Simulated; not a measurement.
# Si2TbRu2, RPBE: a self-consistent calculation at fixed positions

Program: an electronic-structure code (development build), plane waves with its own PAW datasets. The cell is a known structure type with other elements put in, at an estimated volume. It was generated, and needn't be a real material.

## Input

Lengths are in Å, energies in eV and positions fractional. Keys for the starting density, mixing and convergence are left out.

```yaml
crystal:
  lattice:
    - [0.0, 4.03507972, 0.0]
    - [4.03507972, 0.0, 0.0]
    - [2.01753936, 2.01753936, -4.98503929]
  atoms:
    - { symbol: Si, position: [0.375, 0.375, 0.25] }
    - { symbol: Si, position: [0.625, 0.625, 0.75] }
    - { symbol: Tb, position: [0.0, 0.0, 0.0] }
    - { symbol: Ru, position: [0.75, 0.25, 0.5] }
    - { symbol: Ru, position: [0.25, 0.75, 0.5] }
kpoints:
  mp_grid: { grid: [5, 5, 4], shift: [0.5, 0.5, 0.5] }
magnetization:
  spin_polarized: false
scf:
  occupations: { method: fermi_dirac }
  lower_state_search: "off"
hamiltonian:
  pseudopotentials: { kind: paw }
  xc: rpbe
basis:
  ecutwfc: 420
```

## Result

- Free energy: -23003.4407 eV per cell, -4600.6881 eV per atom (its zero depends on the PAW datasets)
- Energy extrapolated to zero smearing: -23003.0003 eV per cell
- Valence electrons: 59
- k-points at the start of the run: 30
- Spin: not polarised

Electrons near each atom are the smooth valence density's integral over a sphere (radii in Å: Si 1.40, Tb 1.40, Ru 1.40). The spheres may overlap, only waves up to 11 Å⁻¹ are summed, and the values aren't ionic charges.

| Atom | Electrons |
|---|---|
| Si 1 | 4.03 |
| Si 2 | 4.03 |
| Tb 3 | 16.88 |
| Ru 4 | 15.52 |
| Ru 5 | 15.52 |

Long-wave Fourier components of the smooth valence density, as its integral over the cell times exp(-iG·r), in electrons:

| h k l | d, Å | Re | Im |
|---|---|---|---|
| 0 0 1 | 4.985 | -11.0 | 0.00 |
| 0 1 1 | 3.740 | 11.0 | 0.00 |
| 1 0 1 | 3.740 | 11.0 | 0.00 |
| 0 1 0 | 3.740 | 11.0 | 0.00 |
| 1 0 0 | 3.740 | 11.0 | 0.00 |
| 1 1 1 | 2.853 | -5.41 | 0.00 |
| 1 -1 0 | 2.853 | -5.41 | 0.00 |
| 0 1 2 | 2.565 | 11.1 | 0.00 |
| 0 1 -1 | 2.565 | 11.1 | 0.00 |
| 1 0 2 | 2.565 | 11.1 | 0.00 |
| 1 0 -1 | 2.565 | 11.1 | 0.00 |
| 0 0 2 | 2.493 | 24.5 | 0.00 |
| 1 1 0 | 2.476 | 25.5 | 0.00 |
| 1 1 2 | 2.476 | 25.5 | 0.00 |

This state isn't known to be the ground state.
